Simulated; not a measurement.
# Eu2Cl4, PBE: a self-consistent calculation at fixed positions

Program: an electronic-structure code (development build), plane waves with its own PAW datasets. The cell is a known structure type with other elements put in, at an estimated volume. It was generated, and needn't be a real material.

## Input

Lengths are in Å, energies in eV and positions fractional. Keys for the starting density, mixing and convergence are left out.

```yaml
crystal:
  lattice:
    - [3.5302999, 3.5302999, 0.0]
    - [-3.5302999, 3.5302999, 0.0]
    - [0.0, 0.0, 7.0605998]
  atoms:
    - { symbol: Eu, position: [0.0, 0.0, 0.0], spin: 7.0 }
    - { symbol: Eu, position: [0.5, 0.5, 0.5], spin: 7.0 }
    - { symbol: Cl, position: [0.5, 0.0, 0.25] }
    - { symbol: Cl, position: [0.0, 0.5, 0.75] }
    - { symbol: Cl, position: [0.5, 0.0, 0.75] }
    - { symbol: Cl, position: [0.0, 0.5, 0.25] }
kpoints:
  mp_grid: { grid: [4, 4, 3], shift: [0.0, 0.0, 0.0] }
magnetization:
  spin_polarized: true
scf:
  occupations: { method: fermi_dirac, width: 0.0654 }
hamiltonian:
  pseudopotentials: { kind: paw }
  xc: pbe
basis:
  ecutwfc: 420
```

## Result

- Free energy: -21865.2592 eV per cell, -3644.2099 eV per atom (its zero depends on the PAW datasets)
- Energy extrapolated to zero smearing: -21865.2592 eV per cell
- Valence electrons: 62
- k-points at the start of the run: 12
- Spin: collinear
- Total spin moment of the cell: about 14.0 μB

Electrons near each atom are the smooth valence density's integral over a sphere (radii in Å: Eu 1.40, Cl 1.28). The spheres may overlap, only waves up to 11 Å⁻¹ are summed, and the values aren't ionic charges. The spin moments are the program's own, from other spheres that don't overlap.

| Atom | Electrons | Spin moment, μB |
|---|---|---|
| Eu 1 | 14.75 | 6.89 |
| Eu 2 | 14.75 | 6.89 |
| Cl 3 | 6.24 | -0.01 |
| Cl 4 | 6.24 | -0.01 |
| Cl 5 | 6.24 | -0.01 |
| Cl 6 | 6.24 | -0.01 |

Long-wave Fourier components of the smooth valence density, as the integral over the cell of the density times exp(-iG·r), in electrons:

| h k l | d, Å | Re | Im |
|---|---|---|---|
| 1 0 1 | 4.076 | 24.2 | 0.00 |
| 1 0 -1 | 4.076 | 24.2 | 0.00 |
| 0 1 1 | 4.076 | 24.2 | 0.00 |
| 0 1 -1 | 4.076 | 24.2 | 0.00 |
| 1 -1 0 | 3.530 | 4.80 | 0.00 |
| 0 0 2 | 3.530 | 4.80 | 0.00 |
| 1 1 0 | 3.530 | 4.80 | 0.00 |
| 2 0 0 | 2.496 | 26.7 | 0.00 |
| 0 2 0 | 2.496 | 26.7 | 0.00 |
| 1 1 2 | 2.496 | 26.7 | 0.00 |
| 1 1 -2 | 2.496 | 26.7 | 0.00 |
| 1 -1 2 | 2.496 | 26.7 | 0.00 |
| 1 -1 -2 | 2.496 | 26.7 | 0.00 |
| 2 1 1 | 2.129 | 13.4 | 0.00 |

This state isn't known to be the ground state.
